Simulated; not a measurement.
# TeCr3O6, PBE +U: a self-consistent calculation at fixed positions

Program: an electronic-structure code (development build), plane waves with its own PAW datasets. The cell is a known structure type with other elements put in, at an estimated volume. It was generated, and needn't be a real material.

## Input

Lengths are in Å, energies in eV and positions fractional. Keys for the starting density, mixing and convergence are left out.

```yaml
crystal:
  lattice:
    - [2.611698, 4.52359, 0.0]
    - [-2.611698, 4.52359, 0.0]
    - [-2.611698, 1.50786, 4.692029]
  atoms:
    - { symbol: Te, position: [0.70847, 0.58306, 0.12551], spin: 0.0 }
    - { symbol: Cr, position: [0.50655, 0.9869, 0.51975], spin: 3.0 }
    - { symbol: Cr, position: [0.2144, 0.5712, 0.6432], spin: 3.0 }
    - { symbol: Cr, position: [0.01272, 0.97456, 0.03806], spin: 3.0 }
    - { symbol: O, position: [0.9143, 0.4711, 0.8535], spin: 0.0 }
    - { symbol: O, position: [0.6146, 0.0608, 0.8535], spin: 0.0 }
    - { symbol: O, position: [0.3246, 0.7611, 0.8535], spin: 0.0 }
    - { symbol: O, position: [0.4383, 0.7511, 0.3359], spin: 0.0 }
    - { symbol: O, position: [0.8106, 0.1024, 0.3359], spin: 0.0 }
    - { symbol: O, position: [0.087, 0.4747, 0.3359], spin: 0.0 }
kpoints:
  mp_grid: { grid: [4, 5, 4], shift: [0.0, 0.0, 0.0] }
magnetization:
  spin_polarized: true
scf:
  occupations: { method: tetrahedron }
hamiltonian:
  pseudopotentials: { kind: paw }
  xc: pbe
  hubbard:
    projectors: all-electron-ortho-atomic
    sites: [{ species: Cr, l: d, u_eff: 4.36 }]
    double_counting: amf
basis:
  ecutwfc: 420
```

## Result

- Free energy: -20521.7511 eV per cell, -2052.1751 eV per atom (its zero depends on the PAW datasets)
- Valence electrons: 94
- k-points at the start of the run: 42
- Spin: collinear
- Total spin moment of the cell: about 0.0 μB

Electrons near each atom are the smooth valence density's integral over a sphere (radii in Å: Te 1.40, Cr 1.40, O 0.95). The spheres may overlap, only waves up to 11 Å⁻¹ are summed, and the values aren't ionic charges. The spin moments are the program's own, from other spheres that don't overlap.

| Atom | Electrons | Spin moment, μB |
|---|---|---|
| Te 1 | 14.96 | 0.01 |
| Cr 2 | 13.41 | -0.03 |
| Cr 3 | 13.33 | 0.00 |
| Cr 4 | 13.58 | 0.01 |
| O 5 | 5.76 | -0.01 |
| O 6 | 5.76 | -0.01 |
| O 7 | 5.76 | 0.01 |
| O 8 | 5.76 | 0.01 |
| O 9 | 5.76 | 0.00 |
| O 10 | 5.75 | 0.01 |

Long-wave Fourier components of the smooth valence density, as its integral over the cell times exp(-iG·r), in electrons:

| h k l | d, Å | Re | Im |
|---|---|---|---|
| 0 0 1 | 4.692 | 2.69 | -1.84 |
| 0 1 1 | 4.307 | -0.78 | 1.57 |
| 1 0 0 | 4.307 | -0.78 | 1.56 |
| 1 1 0 | 4.307 | -0.77 | -1.54 |
| 0 1 0 | 3.805 | 1.26 | 16.0 |
| 1 0 -1 | 3.805 | 1.33 | 16.0 |
| 1 1 1 | 3.805 | 1.31 | -16.0 |
| 1 1 -1 | 2.777 | 24.6 | -8.42 |
| 0 1 2 | 2.777 | 24.7 | 8.38 |
| 1 0 1 | 2.777 | 24.6 | 8.44 |
| 1 -1 -1 | 2.612 | 22.1 | -0.24 |
| 1 2 1 | 2.612 | 22.1 | -0.26 |
| 2 1 0 | 2.612 | 22.1 | 0.26 |
| 0 1 -1 | 2.390 | 0.47 | 2.89 |

A later search on this cell and these settings reached a state 1.4 meV per atom lower, so the state above isn't the ground state.
